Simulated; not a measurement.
# Rh6Eu3Si6, r2SCAN: a self-consistent calculation at fixed positions

Program: an electronic-structure code (development build), plane waves with its own PAW datasets. The cell is a slab in vacuum. It was generated, and needn't be a real material.

## Input

Lengths are in Å, energies in eV and positions fractional. Keys for the starting density, mixing and convergence are left out.

```yaml
crystal:
  lattice:
    - [5.696396, 0.0, 0.0]
    - [1.305635, 3.828824, 0.0]
    - [0.0, 0.0, 27.42120337]
  atoms:
    - { symbol: Rh, position: [0.668407, 0.692682, 0.37565684] }
    - { symbol: Rh, position: [0.956326, 0.542141, 0.50707087] }
    - { symbol: Rh, position: [0.236114, 0.422382, 0.6442286] }
    - { symbol: Rh, position: [0.505543, 0.246612, 0.3099791] }
    - { symbol: Rh, position: [0.820217, 0.101986, 0.44215857] }
    - { symbol: Rh, position: [0.092725, 0.982626, 0.57469691] }
    - { symbol: Eu, position: [0.090285, 0.929458, 0.34244362] }
    - { symbol: Eu, position: [0.397042, 0.826417, 0.47837498] }
    - { symbol: Eu, position: [0.663684, 0.716379, 0.60854591] }
    - { symbol: Si, position: [0.438124, 0.290188, 0.39532143] }
    - { symbol: Si, position: [0.754669, 0.150969, 0.52618585] }
    - { symbol: Si, position: [0.028342, 0.026805, 0.65874009] }
    - { symbol: Si, position: [0.02871, 0.503402, 0.42535077] }
    - { symbol: Si, position: [0.315905, 0.36108, 0.55929952] }
    - { symbol: Si, position: [0.607313, 0.245046, 0.6900209] }
kpoints:
  mp_grid: { grid: [4, 5, 1], shift: [0.5, 0.5, 0.0] }
magnetization:
  spin_polarized: false
scf:
  occupations: { method: fermi_dirac }
hamiltonian:
  pseudopotentials: { kind: paw }
  xc: r2scan
efield:
  axis: 3
  dipole_correction: true
  amplitude: 0.141
basis:
  ecutwfc: 500
```

## Result

- Free energy: -68653.6044 eV per cell, -4576.9070 eV per atom (its zero depends on the PAW datasets)
- Energy extrapolated to zero smearing: -68653.3836 eV per cell
- Valence electrons: 177
- k-points at the start of the run: 10
- Spin: not polarised

Electrons near each atom are the smooth valence density's integral over a sphere (radii in Å: Rh 1.40, Eu 1.40, Si 1.40). The spheres may overlap, only waves up to 11 Å⁻¹ are summed, and the values aren't ionic charges.

| Atom | Electrons |
|---|---|
| Rh 1 | 16.45 |
| Rh 2 | 16.75 |
| Rh 3 | 16.58 |
| Rh 4 | 16.16 |
| Rh 5 | 16.70 |
| Rh 6 | 16.74 |
| Eu 7 | 14.71 |
| Eu 8 | 14.78 |
| Eu 9 | 14.77 |
| Si 10 | 3.88 |
| Si 11 | 4.14 |
| Si 12 | 3.69 |
| Si 13 | 4.14 |
| Si 14 | 3.92 |
| Si 15 | 3.15 |

Long-wave Fourier components of the smooth valence density, as its integral over the cell times exp(-iG·r), in electrons:

| h k l | d, Å | Re | Im |
|---|---|---|---|
| 0 0 1 | 27.421 | -133 | -12.8 |
| 0 0 2 | 13.711 | 40.7 | 8.38 |
| 0 0 3 | 9.140 | 25.5 | 7.84 |
| 0 0 4 | 6.855 | -29.8 | -14.3 |
| 0 0 5 | 5.484 | -1.53 | 0.57 |
| 1 0 0 | 5.391 | 5.12 | 3.83 |
| 1 0 1 | 5.290 | 1.74 | 5.47 |
| 1 0 -1 | 5.290 | -23.9 | -16.9 |
| 1 0 2 | 5.018 | -0.18 | -2.46 |
| 1 0 -2 | 5.018 | 39.8 | 19.8 |
| 1 0 3 | 4.644 | 1.06 | -3.52 |
| 1 0 -3 | 4.644 | -35.7 | -10.8 |
| 0 0 6 | 4.570 | 23.2 | 20.0 |
| 1 0 4 | 4.238 | -4.90 | -3.10 |

This state isn't known to be the ground state.
